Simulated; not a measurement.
# Cu4Tm3Ge4, PBE: a self-consistent calculation at fixed positions

Program: an electronic-structure code (development build), plane waves with its own PAW datasets. The cell matches entry 1533160 of the Crystallography Open Database, at 0.997 times its volume per atom.

## Input

Lengths are in Å, energies in eV and positions fractional. Keys for the starting density, mixing and convergence are left out.

```yaml
crystal:
  lattice:
    - [0.0, 0.0, 4.132238]
    - [0.0, -6.592222, 0.0]
    - [6.862773, 3.296111, -2.066119]
  atoms:
    - { symbol: Cu, position: [0.33, 0.1389, 0.66] }
    - { symbol: Cu, position: [0.67, 0.8611, 0.34] }
    - { symbol: Cu, position: [0.33, 0.5211, 0.66] }
    - { symbol: Cu, position: [0.67, 0.4789, 0.34] }
    - { symbol: Tm, position: [0.1294, 0.1294, 0.2588] }
    - { symbol: Tm, position: [0.8706, 0.8706, 0.7412] }
    - { symbol: Ge, position: [0.5, 0.8088, 0.0] }
    - { symbol: Ge, position: [0.5, 0.1912, 0.0] }
    - { symbol: Ge, position: [0.2156, 0.7156, 0.4312] }
    - { symbol: Ge, position: [0.7844, 0.2844, 0.5688] }
    - { symbol: Tm, position: [0.0, 0.5, 0.0] }
kpoints:
  mp_grid: { grid: [5, 3, 3], shift: [0.0, 0.0, 0.0] }
magnetization:
  spin_polarized: false
scf:
  occupations: { method: fermi_dirac }
  lower_state_search: "off"
hamiltonian:
  pseudopotentials: { kind: paw }
  xc: pbe
basis:
  ecutwfc: 420
```

## Result

- Free energy: -82420.3750 eV per cell, -7492.7614 eV per atom (its zero depends on the PAW datasets)
- Energy extrapolated to zero smearing: -82419.7878 eV per cell
- Valence electrons: 201
- k-points at the start of the run: 16
- Spin: not polarised

Electrons near each atom are the smooth valence density's integral over a sphere (radii in Å: Cu 1.40, Tm 1.40, Ge 1.40). The spheres may overlap, only waves up to 11 Å⁻¹ are summed, and the values aren't ionic charges.

| Atom | Electrons |
|---|---|
| Cu 1 | 18.73 |
| Cu 2 | 18.73 |
| Cu 3 | 18.73 |
| Cu 4 | 18.73 |
| Tm 5 | 21.04 |
| Tm 6 | 21.04 |
| Ge 7 | 13.18 |
| Ge 8 | 13.18 |
| Ge 9 | 13.23 |
| Ge 10 | 13.23 |
| Tm 11 | 20.86 |

Long-wave Fourier components of the smooth valence density, as its integral over the cell times exp(-iG·r), in electrons:

| h k l | d, Å | Re | Im |
|---|---|---|---|
| 0 0 1 | 6.863 | -17.3 | 0.00 |
| 0 1 0 | 5.942 | -0.91 | 0.00 |
| 0 1 -1 | 5.942 | -0.91 | 0.00 |
| 1 0 0 | 3.957 | -5.72 | 0.00 |
| 1 0 -1 | 3.957 | -5.72 | 0.00 |
| 0 1 1 | 3.759 | -0.71 | 0.00 |
| 0 1 -2 | 3.759 | -0.71 | 0.00 |
| 1 1 -1 | 3.501 | 10.9 | 0.00 |
| 1 -1 0 | 3.501 | 10.9 | 0.00 |
| 0 0 2 | 3.431 | -8.60 | 0.00 |
| 0 2 -1 | 3.296 | 10.3 | 0.00 |
| 1 1 0 | 3.119 | -18.5 | 0.00 |
| 1 1 -2 | 3.119 | -18.5 | 0.00 |
| 1 -1 1 | 3.119 | -18.5 | 0.00 |

This state isn't known to be the ground state.
